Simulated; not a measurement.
# OsCl6K, a composed functional: a self-consistent calculation at fixed positions

Program: an electronic-structure code (development build), plane waves with its own PAW datasets. The cell is a known structure type with other elements put in, then strained and with its atoms displaced. It was generated, and needn't be a real material.

## Input

Lengths are in Å, energies in eV and positions fractional. Keys for the starting density, mixing and convergence are left out.

```yaml
crystal:
  lattice:
    - [6.102021, -0.005639, -0.166981]
    - [-0.768268, 6.045202, 0.030493]
    - [-0.925847, -0.853163, 5.833677]
  atoms:
    - { symbol: Os, position: [0.949838, 0.02989, 0.977421] }
    - { symbol: Cl, position: [0.674169, 0.801247, 0.061447] }
    - { symbol: Cl, position: [0.060103, 0.708078, 0.826113] }
    - { symbol: Cl, position: [0.797188, 0.097434, 0.702346] }
    - { symbol: Cl, position: [0.296137, 0.192189, 0.907477] }
    - { symbol: Cl, position: [0.876498, 0.275989, 0.18886] }
    - { symbol: Cl, position: [0.225625, 0.913869, 0.296034] }
    - { symbol: K, position: [0.496733, 0.548542, 0.465112] }
kpoints:
  mp_grid: { grid: [2, 2, 2], shift: [0, 0, 0] }
magnetization:
  spin_polarized: false
scf:
  occupations: { method: gaussian, width: 0.0146 }
hamiltonian:
  pseudopotentials: { kind: paw }
  xc:
    exchange: pbe
    correlation: pbe
    exx: { coeff: 0.224, omega: 0.337 }
basis:
  ecutwfc: 420
```

## Result

The hybrid ran on the mesh above. Its free energy and density were then corrected to a 3×3×3 mesh, by adding the change that a PBE run showed between the two meshes.

- Free energy: -19406.3356 eV per cell, -2425.7919 eV per atom (its zero depends on the PAW datasets)
- Valence electrons: 67
- k-points at the start of the run: 8
- Spin: not polarised

Electrons near each atom are the smooth valence density's integral over a sphere (radii in Å: Os 1.40, Cl 1.28, K 1.40). The spheres may overlap, only waves up to 11 Å⁻¹ are summed, and the values aren't ionic charges.

| Atom | Electrons |
|---|---|
| Os 1 | 16.05 |
| Cl 2 | 6.34 |
| Cl 3 | 6.29 |
| Cl 4 | 6.91 |
| Cl 5 | 6.26 |
| Cl 6 | 6.59 |
| Cl 7 | 6.23 |
| K 8 | 7.78 |

Long-wave Fourier components of the smooth valence density, as its integral over the cell times exp(-iG·r), in electrons:

| h k l | d, Å | Re | Im |
|---|---|---|---|
| 0 1 0 | 5.981 | 17.6 | -0.47 |
| 1 0 0 | 5.933 | 13.3 | 4.98 |
| 0 0 1 | 5.808 | 18.0 | 0.96 |
| 1 0 -1 | 4.639 | 18.0 | -0.24 |
| 1 -1 0 | 4.574 | 13.8 | 7.29 |
| 0 1 -1 | 4.503 | 15.9 | -5.84 |
| 1 1 0 | 3.925 | 17.1 | -1.32 |
| 0 1 1 | 3.896 | 17.3 | -0.55 |
| 1 0 1 | 3.789 | 14.9 | 8.34 |
| 1 -1 -1 | 3.672 | 7.83 | 1.12 |
| 1 1 -1 | 3.659 | 9.94 | 4.85 |
| 1 -1 1 | 3.519 | 7.55 | 5.44 |
| 0 2 0 | 2.991 | 3.47 | -7.23 |
| 2 0 0 | 2.966 | 3.62 | 6.52 |

This state isn't known to be the ground state.
